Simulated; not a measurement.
# PdPtF6Se4Cr2K2, a composed functional: a self-consistent calculation at fixed positions

Program: an electronic-structure code (development build), plane waves with its own PAW datasets. The cell is a stack of two films. It was generated, and needn't be a real material.

## Input

Lengths are in Å, energies in eV and positions fractional. Keys for the starting density, mixing and convergence are left out.

```yaml
crystal:
  lattice:
    - [4.399469, -0.014202, -0.014603]
    - [-2.213039, 4.09045, -0.003897]
    - [-0.053103, -0.043468, 15.93522]
  atoms:
    - { symbol: Pd, position: [0.51153, 0.851705, 0.333887] }
    - { symbol: Pt, position: [0.84045, 0.515018, 0.160386] }
    - { symbol: F, position: [0.132677, 0.806146, 0.090461] }
    - { symbol: F, position: [0.634323, 0.729297, 0.179442] }
    - { symbol: F, position: [0.056676, 0.640855, 0.288771] }
    - { symbol: F, position: [0.528134, 0.238882, 0.235835] }
    - { symbol: F, position: [0.038123, 0.305129, 0.123914] }
    - { symbol: F, position: [0.647796, 0.385153, 0.025789] }
    - { symbol: Se, position: [0.842886, 0.611913, 0.532203] }
    - { symbol: Se, position: [0.224734, 0.309394, 0.838406] }
    - { symbol: Se, position: [0.210009, 0.262571, 0.412009] }
    - { symbol: Se, position: [0.574469, 0.936952, 0.729173] }
    - { symbol: Cr, position: [0.526753, 0.954817, 0.471967] }
    - { symbol: Cr, position: [0.931291, 0.690095, 0.78326] }
    - { symbol: K, position: [0.200665, 0.313885, 0.618324] }
    - { symbol: K, position: [0.555953, 0.983691, 0.950287] }
kpoints:
  mp_grid: { grid: [5, 5, 2], shift: [0.0, 0.5, 0.5] }
magnetization:
  spin_polarized: false
scf:
  occupations: { method: methfessel_paxton, width: 0.0299 }
  lower_state_search: "off"
hamiltonian:
  pseudopotentials: { kind: paw }
  xc:
    exchange: { pbe: { weight: 1.0, kappa: 0.484, mu: 0.1512 } }
    correlation: pbe
basis:
  ecutwfc: 420
```

## Result

- Free energy: -55569.8540 eV per cell, -3473.1159 eV per atom (its zero depends on the PAW datasets)
- Energy extrapolated to zero smearing: -55569.8538 eV per cell
- Valence electrons: 188
- k-points at the start of the run: 25
- Spin: not polarised

Electrons near each atom are the smooth valence density's integral over a sphere (radii in Å: Pd 1.40, Pt 1.40, F 0.96, Se 1.40, Cr 1.40, K 1.40). The spheres may overlap, only waves up to 11 Å⁻¹ are summed, and the values aren't ionic charges.

| Atom | Electrons |
|---|---|
| Pd 1 | 17.34 |
| Pt 2 | 19.17 |
| F 3 | 6.83 |
| F 4 | 6.94 |
| F 5 | 6.68 |
| F 6 | 6.78 |
| F 7 | 6.89 |
| F 8 | 6.64 |
| Se 9 | 14.92 |
| Se 10 | 14.89 |
| Se 11 | 14.82 |
| Se 12 | 14.95 |
| Cr 13 | 13.19 |
| Cr 14 | 12.95 |
| K 15 | 7.97 |
| K 16 | 8.01 |

Long-wave Fourier components of the smooth valence density, as its integral over the cell times exp(-iG·r), in electrons:

| h k l | d, Å | Re | Im |
|---|---|---|---|
| 0 0 1 | 15.935 | -11.2 | -16.3 |
| 0 0 2 | 7.967 | -15.9 | 4.78 |
| 0 0 3 | 5.312 | -30.0 | -25.4 |
| 0 1 0 | 4.083 | -6.88 | 9.67 |
| 0 0 4 | 3.984 | 3.32 | -6.11 |
| 0 1 -1 | 3.961 | -15.8 | -17.2 |
| 0 1 1 | 3.950 | -7.46 | 2.03 |
| 1 -1 0 | 3.884 | -12.7 | -2.73 |
| 1 0 0 | 3.863 | -8.65 | 8.30 |
| 1 -1 -1 | 3.776 | 4.28 | -26.6 |
| 1 -1 1 | 3.770 | -10.6 | 1.39 |
| 1 0 -1 | 3.761 | 3.45 | 0.48 |
| 1 0 1 | 3.747 | 15.2 | 11.3 |
| 0 1 -2 | 3.642 | -4.99 | -34.6 |

This state isn't known to be the ground state.
